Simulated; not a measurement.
# TmFe2, PBE: a self-consistent calculation at fixed positions

Program: an electronic-structure code (development build), plane waves with its own PAW datasets. The cell is a known structure type with other elements put in, then strained and with its atoms displaced. It was generated, and needn't be a real material.

## Input

Lengths are in Å, energies in eV and positions fractional. Keys for the starting density, mixing and convergence are left out.

```yaml
crystal:
  lattice:
    - [-0.058194, 3.362768, -0.034503]
    - [3.314102, -0.058194, 0.047757]
    - [1.568192, 1.695463, -4.109858]
  atoms:
    - { symbol: Tm, position: [0.932695, 0.982111, 0.028694] }
    - { symbol: Fe, position: [0.26946, 0.315089, 0.325746] }
    - { symbol: Fe, position: [0.588534, 0.718458, 0.712963] }
kpoints:
  mp_grid: { grid: [6, 6, 5], shift: [0.5, 0.5, 0.5] }
magnetization:
  spin_polarized: false
scf:
  occupations: { method: fermi_dirac }
  lower_state_search: "off"
hamiltonian:
  pseudopotentials: { kind: paw }
  xc: pbe
basis:
  ecutwfc: 420
```

## Result

- Free energy: -21869.6745 eV per cell, -7289.8915 eV per atom (its zero depends on the PAW datasets)
- Energy extrapolated to zero smearing: -21869.4450 eV per cell
- Valence electrons: 55
- k-points at the start of the run: 90
- Spin: not polarised

Electrons near each atom are the smooth valence density's integral over a sphere (radii in Å: Tm 1.40, Fe 1.40). The spheres may overlap, only waves up to 11 Å⁻¹ are summed, and the values aren't ionic charges.

| Atom | Electrons |
|---|---|
| Tm 1 | 21.40 |
| Fe 2 | 15.72 |
| Fe 3 | 15.71 |

Long-wave Fourier components of the smooth valence density, as its integral over the cell times exp(-iG·r), in electrons:

| h k l | d, Å | Re | Im |
|---|---|---|---|
| 0 0 1 | 4.115 | 9.00 | -2.19 |
| 1 0 1 | 3.133 | 2.22 | -0.65 |
| 0 1 0 | 3.103 | 9.04 | 2.54 |
| 1 0 0 | 3.090 | 3.28 | 1.16 |
| 0 1 1 | 3.042 | -2.01 | 3.05 |
| 1 -1 0 | 2.401 | 29.0 | 14.1 |
| 1 1 1 | 2.319 | 29.9 | 8.47 |
| 1 0 2 | 2.146 | 29.1 | 4.21 |
| 0 1 -1 | 2.143 | 29.7 | 3.85 |
| 1 -1 1 | 2.106 | 2.79 | -2.65 |
| 1 0 -1 | 2.104 | 24.4 | 16.1 |
| 0 1 2 | 2.084 | 25.4 | -7.96 |
| 0 0 2 | 2.057 | -1.57 | -1.04 |
| 1 -1 -1 | 2.043 | 9.26 | 4.66 |

This state isn't known to be the ground state.
